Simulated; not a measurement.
# Mn2C2O6, PBE: a self-consistent calculation at fixed positions

Program: an electronic-structure code (development build), plane waves with its own PAW datasets. The cell matches entry 1548822 of the Crystallography Open Database, at 0.986 times its volume per atom.

## Input

Lengths are in Å, energies in eV and positions fractional. Keys for the starting density, mixing and convergence are left out.

```yaml
crystal:
  lattice:
    - [4.749842, 0.0, 0.0]
    - [-2.374921, 4.113484, 0.0]
    - [0.0, -2.742319, 5.188702]
  atoms:
    - { symbol: Mn, position: [0.0, 0.0, 0.0] }
    - { symbol: Mn, position: [0.5, 0.0, 0.5] }
    - { symbol: C, position: [0.25, 0.5, 0.75] }
    - { symbol: C, position: [0.75, 0.5, 0.25] }
    - { symbol: O, position: [0.5195, 0.5, 0.75] }
    - { symbol: O, position: [0.25, 0.7695, 0.75] }
    - { symbol: O, position: [0.9805, 0.2305, 0.75] }
    - { symbol: O, position: [0.4805, 0.5, 0.25] }
    - { symbol: O, position: [0.75, 0.2305, 0.25] }
    - { symbol: O, position: [0.0195, 0.7695, 0.25] }
kpoints:
  mp_grid: { grid: [5, 5, 4], shift: [0.0, 0.5, 0.5] }
magnetization:
  spin_polarized: false
scf:
  occupations: { method: fermi_dirac }
  lower_state_search: "off"
hamiltonian:
  pseudopotentials: { kind: paw }
  xc: pbe
basis:
  ecutwfc: 420
```

## Result

- Free energy: -11698.6562 eV per cell, -1169.8656 eV per atom (its zero depends on the PAW datasets)
- Energy extrapolated to zero smearing: -11698.4283 eV per cell
- Valence electrons: 74
- k-points at the start of the run: 30
- Spin: not polarised

Electrons near each atom are the smooth valence density's integral over a sphere (radii in Å: Mn 1.40, C 1.06, O 0.95). The spheres may overlap, only waves up to 11 Å⁻¹ are summed, and the values aren't ionic charges.

| Atom | Electrons |
|---|---|
| Mn 1 | 14.22 |
| Mn 2 | 14.22 |
| C 3 | 6.03 |
| C 4 | 6.03 |
| O 5 | 5.95 |
| O 6 | 5.95 |
| O 7 | 5.95 |
| O 8 | 5.95 |
| O 9 | 5.95 |
| O 10 | 5.95 |

Long-wave Fourier components of the smooth valence density, as its integral over the cell times exp(-iG·r), in electrons:

| h k l | d, Å | Re | Im |
|---|---|---|---|
| 1 0 -1 | 3.637 | 10.6 | 0.00 |
| 1 -1 1 | 3.637 | 10.6 | 0.00 |
| 0 1 0 | 3.637 | 10.6 | 0.00 |
| 0 1 -2 | 2.827 | 30.1 | 0.00 |
| 1 0 1 | 2.827 | 30.1 | 0.00 |
| 1 -1 -1 | 2.827 | 30.1 | 0.00 |
| 0 0 2 | 2.594 | -8.47 | 0.00 |
| 1 1 -1 | 2.375 | 11.6 | 0.00 |
| 1 -2 1 | 2.375 | 11.6 | 0.00 |
| 2 -1 0 | 2.375 | 11.6 | 0.00 |
| 1 1 -2 | 2.159 | -14.8 | 0.00 |
| 1 -2 2 | 2.159 | 14.8 | 0.00 |
| 2 -1 1 | 2.159 | -14.8 | 0.00 |
| 2 -1 -1 | 2.159 | 14.8 | 0.00 |

This state isn't known to be the ground state.
